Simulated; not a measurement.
# Co4Tb2, PBEsol: a self-consistent calculation at fixed positions

Program: an electronic-structure code (development build), plane waves with its own PAW datasets. The cell is a known structure type with other elements put in, then strained and with its atoms displaced. It was generated, and needn't be a real material.

## Input

Lengths are in Å, energies in eV and positions fractional. Keys for the starting density, mixing and convergence are left out.

```yaml
crystal:
  lattice:
    - [0.041177, 3.59962, 3.551473]
    - [3.591761, -0.062077, 3.654727]
    - [3.538442, 3.649555, -0.008758]
  atoms:
    - { symbol: Co, position: [0.661698, 0.590526, 0.63904] }
    - { symbol: Co, position: [0.119935, 0.5735, 0.673889] }
    - { symbol: Co, position: [0.6585, 0.574204, 0.143873] }
    - { symbol: Co, position: [0.613267, 0.151202, 0.598646] }
    - { symbol: Tb, position: [0.978939, 0.014498, 0.066724] }
    - { symbol: Tb, position: [0.262704, 0.285476, 0.211004] }
kpoints:
  mp_grid: { grid: [5, 4, 4], shift: [0.5, 0.0, 0.0] }
magnetization:
  spin_polarized: false
scf:
  occupations: { method: fermi_dirac }
  lower_state_search: "off"
hamiltonian:
  pseudopotentials: { kind: paw }
  xc: pbesol
basis:
  ecutwfc: 420
```

## Result

- Free energy: -40036.4317 eV per cell, -6672.7386 eV per atom (its zero depends on the PAW datasets)
- Energy extrapolated to zero smearing: -40035.6252 eV per cell
- Valence electrons: 106
- k-points at the start of the run: 42
- Spin: not polarised

Electrons near each atom are the smooth valence density's integral over a sphere (radii in Å: Co 1.39, Tb 1.40). The spheres may overlap, only waves up to 11 Å⁻¹ are summed, and the values aren't ionic charges.

| Atom | Electrons |
|---|---|
| Co 1 | 16.76 |
| Co 2 | 16.82 |
| Co 3 | 16.90 |
| Co 4 | 16.81 |
| Tb 5 | 17.18 |
| Tb 6 | 17.11 |

Long-wave Fourier components of the smooth valence density, as its integral over the cell times exp(-iG·r), in electrons:

| h k l | d, Å | Re | Im |
|---|---|---|---|
| 0 1 0 | 4.242 | -18.6 | -6.48 |
| 0 0 1 | 4.158 | -2.15 | 1.17 |
| 1 1 1 | 4.148 | -4.06 | -13.6 |
| 1 0 0 | 4.084 | -2.80 | 11.5 |
| 1 0 1 | 3.654 | 6.82 | -6.15 |
| 1 1 0 | 3.605 | -1.64 | 3.65 |
| 0 1 1 | 3.544 | -2.46 | -6.86 |
| 0 1 -1 | 2.607 | 17.9 | 7.85 |
| 1 2 1 | 2.561 | 17.5 | 0.03 |
| 1 -1 0 | 2.547 | 17.9 | -6.49 |
| 1 1 2 | 2.540 | 16.4 | -1.91 |
| 2 1 1 | 2.528 | 19.8 | -1.80 |
| 1 0 -1 | 2.495 | 18.2 | -3.34 |
| 1 -1 1 | 2.221 | 22.3 | -24.0 |

This state isn't known to be the ground state.
